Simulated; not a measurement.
# Hg4Se4Zn2AgAu, r2SCAN: a self-consistent calculation at fixed positions

Program: an electronic-structure code (development build), plane waves with its own PAW datasets. The cell is a stack of two films. It was generated, and needn't be a real material.

## Input

Lengths are in Å, energies in eV and positions fractional. Keys for the starting density, mixing and convergence are left out.

```yaml
crystal:
  lattice:
    - [4.441428, -0.037073, -0.025391]
    - [2.188608, 3.908056, 0.019652]
    - [-0.103954, 0.15292, 18.893106]
  atoms:
    - { symbol: Hg, position: [0.171687, 0.517553, 0.085145] }
    - { symbol: Hg, position: [0.656827, 0.81635, 0.266843] }
    - { symbol: Hg, position: [0.962377, 0.078795, 0.451073] }
    - { symbol: Hg, position: [0.271997, 0.495659, 0.626062] }
    - { symbol: Se, position: [0.586632, 0.836741, 0.115156] }
    - { symbol: Se, position: [0.907459, 0.111832, 0.30629] }
    - { symbol: Se, position: [0.298432, 0.489, 0.491576] }
    - { symbol: Se, position: [0.611664, 0.819445, 0.685607] }
    - { symbol: Zn, position: [0.79475, 0.33172, 0.820012] }
    - { symbol: Zn, position: [0.540182, 0.015941, 0.914231] }
    - { symbol: Ag, position: [0.875421, 0.239704, 0.96464] }
    - { symbol: Au, position: [0.225951, 0.592459, 0.827872] }
kpoints:
  mp_grid: { grid: [5, 5, 1], shift: [0.5, 0.5, 0.5] }
magnetization:
  spin_polarized: false
scf:
  occupations: { method: fermi_dirac }
  lower_state_search: "off"
hamiltonian:
  pseudopotentials: { kind: paw }
  xc: r2scan
basis:
  ecutwfc: 500
```

## Result

- Free energy: -104640.4943 eV per cell, -8720.0412 eV per atom (its zero depends on the PAW datasets)
- Energy extrapolated to zero smearing: -104640.4501 eV per cell
- Valence electrons: 206
- k-points at the start of the run: 13
- Spin: not polarised

Electrons near each atom are the smooth valence density's integral over a sphere (radii in Å: Hg 1.40, Se 1.40, Zn 1.40, Ag 1.40, Au 1.40). The spheres may overlap, only waves up to 11 Å⁻¹ are summed, and the values aren't ionic charges.

| Atom | Electrons |
|---|---|
| Hg 1 | 18.60 |
| Hg 2 | 18.67 |
| Hg 3 | 18.56 |
| Hg 4 | 18.50 |
| Se 5 | 15.07 |
| Se 6 | 15.22 |
| Se 7 | 15.09 |
| Se 8 | 14.84 |
| Zn 9 | 11.34 |
| Zn 10 | 11.09 |
| Ag 11 | 17.99 |
| Au 12 | 17.91 |

Long-wave Fourier components of the smooth valence density, as its integral over the cell times exp(-iG·r), in electrons:

| h k l | d, Å | Re | Im |
|---|---|---|---|
| 0 0 1 | 18.890 | 8.92 | 4.34 |
| 0 0 2 | 9.445 | 5.10 | 6.31 |
| 0 0 3 | 6.297 | -3.49 | 2.10 |
| 0 0 4 | 4.723 | -6.56 | -8.31 |
| 0 1 0 | 3.926 | -7.82 | 4.74 |
| 1 0 0 | 3.893 | 3.52 | 5.42 |
| 0 1 1 | 3.856 | 3.96 | -31.1 |
| 1 1 0 | 3.838 | 3.37 | 21.4 |
| 0 1 -1 | 3.831 | -7.64 | 29.2 |
| 1 0 -1 | 3.826 | -25.4 | 25.8 |
| 1 0 1 | 3.799 | 15.0 | 4.30 |
| 0 0 5 | 3.778 | -42.6 | -44.1 |
| 1 1 -1 | 3.763 | -8.64 | -19.9 |
| 1 1 1 | 3.760 | -31.5 | -3.76 |

This state isn't known to be the ground state.
